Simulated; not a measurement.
# Ta2O5, r2SCAN: a self-consistent calculation at fixed positions

Program: an electronic-structure code (development build), plane waves with its own PAW datasets. The cell is strained, with displaced atoms. It was generated, and needn't be a real material.

## Input

Lengths are in Å, energies in eV and positions fractional. Keys for the starting density, mixing and convergence are left out.

```yaml
crystal:
  lattice:
    - [2.64127912, 2.4027918, 0.00142003]
    - [2.6275875, -2.3875673, 0.01453395]
    - [1.82652035, 0.02084488, -5.60279537]
  atoms:
    - { symbol: Ta, position: [0.21173609, 0.21720398, 0.72642671] }
    - { symbol: Ta, position: [0.78915192, 0.78885785, 0.27133216] }
    - { symbol: O, position: [0.35987064, 0.0211278, 0.06359627] }
    - { symbol: O, position: [0.98152791, 0.64828858, 0.92928609] }
    - { symbol: O, position: [0.76394867, 0.40990138, 0.67773658] }
    - { symbol: O, position: [0.5905804, 0.22596853, 0.32130485] }
    - { symbol: O, position: [0.19928255, 0.79905751, 0.50600786] }
kpoints:
  mp_grid: { grid: [5, 5, 3], shift: [0.0, 0.0, 0.0] }
magnetization:
  spin_polarized: false
scf:
  occupations: { method: fermi_dirac }
  lower_state_search: "off"
hamiltonian:
  pseudopotentials: { kind: paw }
  xc: r2scan
basis:
  ecutwfc: 500
```

## Result

- Free energy: -22733.5911 eV per cell, -3247.6559 eV per atom (its zero depends on the PAW datasets)
- Energy extrapolated to zero smearing: -22733.5898 eV per cell
- Valence electrons: 56
- k-points at the start of the run: 38
- Spin: not polarised

Electrons near each atom are the smooth valence density's integral over a sphere (radii in Å: Ta 1.40, O 0.95). The spheres may overlap, only waves up to 11 Å⁻¹ are summed, and the values aren't ionic charges.

| Atom | Electrons |
|---|---|
| Ta 1 | 11.78 |
| Ta 2 | 11.81 |
| O 3 | 5.74 |
| O 4 | 5.76 |
| O 5 | 5.98 |
| O 6 | 6.01 |
| O 7 | 5.83 |

Long-wave Fourier components of the smooth valence density, as its integral over the cell times exp(-iG·r), in electrons:

| h k l | d, Å | Re | Im |
|---|---|---|---|
| 0 0 1 | 5.608 | -2.96 | 0.42 |
| 1 0 0 | 3.470 | 3.14 | -0.38 |
| 0 1 0 | 3.457 | 3.31 | 0.46 |
| 1 0 1 | 3.287 | 11.0 | 5.73 |
| 0 1 1 | 3.261 | 10.7 | -5.89 |
| 0 0 2 | 2.804 | -6.61 | -0.27 |
| 0 1 -1 | 2.703 | -6.24 | 8.16 |
| 1 0 -1 | 2.701 | -6.92 | -7.79 |
| 1 1 1 | 2.606 | -0.58 | 0.29 |
| 1 1 0 | 2.507 | -7.24 | 0.54 |
| 1 0 2 | 2.457 | -2.73 | -7.60 |
| 0 1 2 | 2.440 | -2.07 | 7.58 |
| 1 -1 0 | 2.395 | -2.22 | -14.4 |
| 1 1 2 | 2.242 | -4.13 | -0.61 |

This state isn't known to be the ground state.
